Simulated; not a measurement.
# Ti5Gd, a composed functional: a self-consistent calculation at fixed positions

Program: an electronic-structure code (development build), plane waves with its own PAW datasets. The cell is a known structure type with other elements put in, at an estimated volume. It was generated, and needn't be a real material.

## Input

Lengths are in Å, energies in eV and positions fractional. Keys for the starting density, mixing and convergence are left out.

```yaml
crystal:
  lattice:
    - [5.35906221, 0.0, 0.0]
    - [-2.6795311, 4.64108902, 0.0]
    - [0.0, 0.0, 4.30993912]
  atoms:
    - { symbol: Ti, position: [0.5, 0.0, 0.5] }
    - { symbol: Ti, position: [0.5, 0.5, 0.5] }
    - { symbol: Ti, position: [0.0, 0.5, 0.5] }
    - { symbol: Ti, position: [0.3333, 0.6667, 0.0] }
    - { symbol: Ti, position: [0.6666, 0.3333, 0.0] }
    - { symbol: Gd, position: [0.0, 0.0, 0.0] }
kpoints:
  mp_grid: { grid: [4, 4, 4], shift: [0.0, 0.0, 0.0] }
magnetization:
  spin_polarized: false
scf:
  occupations: { method: fermi_dirac }
  lower_state_search: "off"
hamiltonian:
  pseudopotentials: { kind: paw }
  xc:
    exchange: { pbe: { weight: 1.0, kappa: 0.514, mu: 0.2486 } }
    correlation: { pbe: { weight: 1.0, beta: 0.0579 } }
basis:
  ecutwfc: 420
```

## Result

- Free energy: -21868.1695 eV per cell, -3644.6949 eV per atom (its zero depends on the PAW datasets)
- Energy extrapolated to zero smearing: -21867.6522 eV per cell
- Valence electrons: 78
- k-points at the start of the run: 21
- Spin: not polarised

Electrons near each atom are the smooth valence density's integral over a sphere (radii in Å: Ti 1.40, Gd 1.40). The spheres may overlap, only waves up to 11 Å⁻¹ are summed, and the values aren't ionic charges.

| Atom | Electrons |
|---|---|
| Ti 1 | 11.25 |
| Ti 2 | 11.25 |
| Ti 3 | 11.25 |
| Ti 4 | 11.23 |
| Ti 5 | 11.23 |
| Gd 6 | 15.97 |

Long-wave Fourier components of the smooth valence density, as its integral over the cell times exp(-iG·r), in electrons:

| h k l | d, Å | Re | Im |
|---|---|---|---|
| 0 1 0 | 4.641 | -5.15 | 0.00 |
| 1 -1 0 | 4.641 | -5.16 | 0.00 |
| 1 0 0 | 4.641 | -5.16 | 0.00 |
| 0 0 1 | 4.310 | 4.26 | 0.00 |
| 0 1 1 | 3.158 | 11.0 | 0.00 |
| 0 1 -1 | 3.158 | 11.0 | 0.00 |
| 1 0 1 | 3.158 | 11.0 | 0.00 |
| 1 0 -1 | 3.158 | 11.0 | 0.00 |
| 1 -1 1 | 3.158 | 11.0 | 0.00 |
| 1 -1 -1 | 3.158 | 11.0 | 0.00 |
| 1 1 0 | 2.679 | 16.2 | 0.00 |
| 1 -2 0 | 2.679 | 16.2 | 0.00 |
| 2 -1 0 | 2.679 | 16.2 | 0.01 |
| 0 2 0 | 2.321 | 19.5 | 0.00 |

This state isn't known to be the ground state.
